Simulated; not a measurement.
# S4Tl3TaSe, PBE: a self-consistent calculation at fixed positions

Program: an electronic-structure code (development build), plane waves with its own PAW datasets. The cell is a crystal's, with a point defect. It was generated, and needn't be a real material.

## Input

Lengths are in Å, energies in eV and positions fractional. Keys for the starting density, mixing and convergence are left out.

```yaml
crystal:
  lattice:
    - [-4.222473, 4.072009, 4.163861]
    - [4.180839, -4.045793, 4.09601]
    - [4.139981, 3.9633, -4.137645]
  atoms:
    - { symbol: S, position: [0.371798, 0.363463, 0.384094] }
    - { symbol: S, position: [0.644181, 0.011461, 0.00651] }
    - { symbol: S, position: [0.989487, 0.994839, 0.647497] }
    - { symbol: S, position: [0.005876, 0.64643, 0.991507] }
    - { symbol: Tl, position: [0.001969, 0.494232, 0.522125] }
    - { symbol: Tl, position: [0.496049, 7.3e-05, 0.497433] }
    - { symbol: Tl, position: [0.508387, 0.4998, 0.985196] }
    - { symbol: Ta, position: [0.011106, 0.996778, 0.001221] }
    - { symbol: Se, position: [0.010106, 0.822515, 0.319522] }
kpoints:
  mp_grid: { grid: [3, 3, 3], shift: [0.5, 0.5, 0.0] }
magnetization:
  spin_polarized: false
scf:
  occupations: { method: fermi_dirac }
  lower_state_search: "off"
hamiltonian:
  pseudopotentials: { kind: paw }
  xc: pbe
basis:
  ecutwfc: 420
```

## Result

- Free energy: -53344.5017 eV per cell, -5927.1669 eV per atom (its zero depends on the PAW datasets)
- Energy extrapolated to zero smearing: -53344.5004 eV per cell
- Valence electrons: 92
- k-points at the start of the run: 14
- Spin: not polarised

Electrons near each atom are the smooth valence density's integral over a sphere (radii in Å: S 1.32, Tl 1.40, Ta 1.40, Se 1.40). The spheres may overlap, only waves up to 11 Å⁻¹ are summed, and the values aren't ionic charges.

| Atom | Electrons |
|---|---|
| S 1 | 5.11 |
| S 2 | 5.09 |
| S 3 | 5.33 |
| S 4 | 5.38 |
| Tl 5 | 11.12 |
| Tl 6 | 11.16 |
| Tl 7 | 11.13 |
| Ta 8 | 10.83 |
| Se 9 | 15.21 |

Long-wave Fourier components of the smooth valence density, as its integral over the cell times exp(-iG·r), in electrons:

| h k l | d, Å | Re | Im |
|---|---|---|---|
| 1 0 -1 | 5.891 | -1.35 | 12.5 |
| 1 -1 0 | 5.838 | 8.55 | -14.5 |
| 0 1 0 | 5.832 | 9.70 | 12.5 |
| 1 0 0 | 5.777 | 17.1 | -0.98 |
| 0 1 -1 | 5.741 | -10.3 | 4.05 |
| 0 0 1 | 5.722 | -3.07 | -9.97 |
| 1 -1 -1 | 4.160 | 33.8 | 7.86 |
| 1 1 -1 | 4.130 | 13.9 | 0.92 |
| 1 -1 1 | 4.017 | 12.0 | -0.77 |
| 2 -1 -1 | 3.410 | 6.89 | 0.76 |
| 2 0 -1 | 3.390 | -5.27 | -1.26 |
| 1 -2 0 | 3.380 | -10.1 | -2.15 |
| 1 0 -2 | 3.357 | -11.4 | 1.77 |
| 0 2 -1 | 3.353 | -6.94 | -20.6 |

This state isn't known to be the ground state.
